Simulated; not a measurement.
# Bi2Pd4O8Ca2, r2SCAN: a self-consistent calculation at fixed positions

Program: an electronic-structure code (development build), plane waves with its own PAW datasets. The cell is a slab in vacuum. It was generated, and needn't be a real material.

## Input

Lengths are in Å, energies in eV and positions fractional. Keys for the starting density, mixing and convergence are left out.

```yaml
crystal:
  lattice:
    - [4.569557, 0.0, 0.0]
    - [-0.559565, -7.391057, 0.0]
    - [0.0, 0.0, 22.6606995]
  atoms:
    - { symbol: Bi, position: [0.518918, 0.265532, 0.61823158] }
    - { symbol: Bi, position: [0.513843, 0.766637, 0.46288585] }
    - { symbol: Pd, position: [0.01416, 0.01759, 0.54696042] }
    - { symbol: Pd, position: [0.009093, 0.013076, 0.38348672] }
    - { symbol: Pd, position: [0.000424, 0.495641, 0.38621884] }
    - { symbol: Pd, position: [0.005735, 0.518176, 0.54497892] }
    - { symbol: O, position: [0.241653, 0.99819, 0.62490125] }
    - { symbol: O, position: [0.236123, 0.268395, 0.39298234] }
    - { symbol: O, position: [0.291812, 0.544287, 0.6203085] }
    - { symbol: O, position: [0.253703, 0.26603, 0.53927376] }
    - { symbol: O, position: [0.790246, 0.029883, 0.46434971] }
    - { symbol: O, position: [0.787128, 0.762602, 0.55402448] }
    - { symbol: O, position: [0.770198, 0.48836, 0.46124229] }
    - { symbol: O, position: [0.756334, 0.754377, 0.37509875] }
    - { symbol: Ca, position: [0.519747, 0.268163, 0.46531104] }
    - { symbol: Ca, position: [0.509196, 0.77598, 0.62159266] }
kpoints:
  mp_grid: { grid: [4, 3, 1], shift: [0.5, 0.0, 0.0] }
magnetization:
  spin_polarized: false
scf:
  occupations: { method: gaussian, width: 0.1681 }
  lower_state_search: "off"
hamiltonian:
  pseudopotentials: { kind: paw }
  xc: r2scan
efield:
  axis: 3
  dipole_correction: true
basis:
  ecutwfc: 500
```

## Result

- Free energy: -60950.1670 eV per cell, -3809.3854 eV per atom (its zero depends on the PAW datasets)
- Energy extrapolated to zero smearing: -60950.1054 eV per cell
- Valence electrons: 170
- k-points at the start of the run: 6
- Spin: not polarised

Electrons near each atom are the smooth valence density's integral over a sphere (radii in Å: Bi 1.40, Pd 1.40, O 0.95, Ca 1.40). The spheres may overlap, only waves up to 11 Å⁻¹ are summed, and the values aren't ionic charges.

| Atom | Electrons |
|---|---|
| Bi 1 | 12.69 |
| Bi 2 | 12.62 |
| Pd 3 | 17.37 |
| Pd 4 | 17.10 |
| Pd 5 | 17.14 |
| Pd 6 | 17.16 |
| O 7 | 5.64 |
| O 8 | 5.60 |
| O 9 | 5.66 |
| O 10 | 5.69 |
| O 11 | 5.64 |
| O 12 | 5.69 |
| O 13 | 5.71 |
| O 14 | 5.51 |
| Ca 15 | 9.24 |
| Ca 16 | 9.20 |

Long-wave Fourier components of the smooth valence density, as its integral over the cell times exp(-iG·r), in electrons:

| h k l | d, Å | Re | Im |
|---|---|---|---|
| 0 0 1 | 22.661 | -144 | -1.19 |
| 0 0 2 | 11.330 | 78.3 | 0.96 |
| 0 0 3 | 7.554 | -7.65 | 1.84 |
| 0 1 0 | 7.391 | -0.11 | -1.73 |
| 0 1 1 | 7.027 | 1.72 | 2.07 |
| 0 1 -1 | 7.027 | -0.82 | 0.62 |
| 0 1 2 | 6.190 | -2.49 | -1.58 |
| 0 1 -2 | 6.190 | 0.26 | 0.83 |
| 0 0 4 | 5.665 | -36.5 | -7.27 |
| 0 1 3 | 5.283 | 1.66 | 0.46 |
| 0 1 -3 | 5.283 | 1.04 | -2.09 |
| 1 0 0 | 4.556 | 24.7 | 0.51 |
| 0 0 5 | 4.532 | 41.5 | 13.7 |
| 0 1 4 | 4.496 | 0.10 | 0.92 |

This state isn't known to be the ground state.
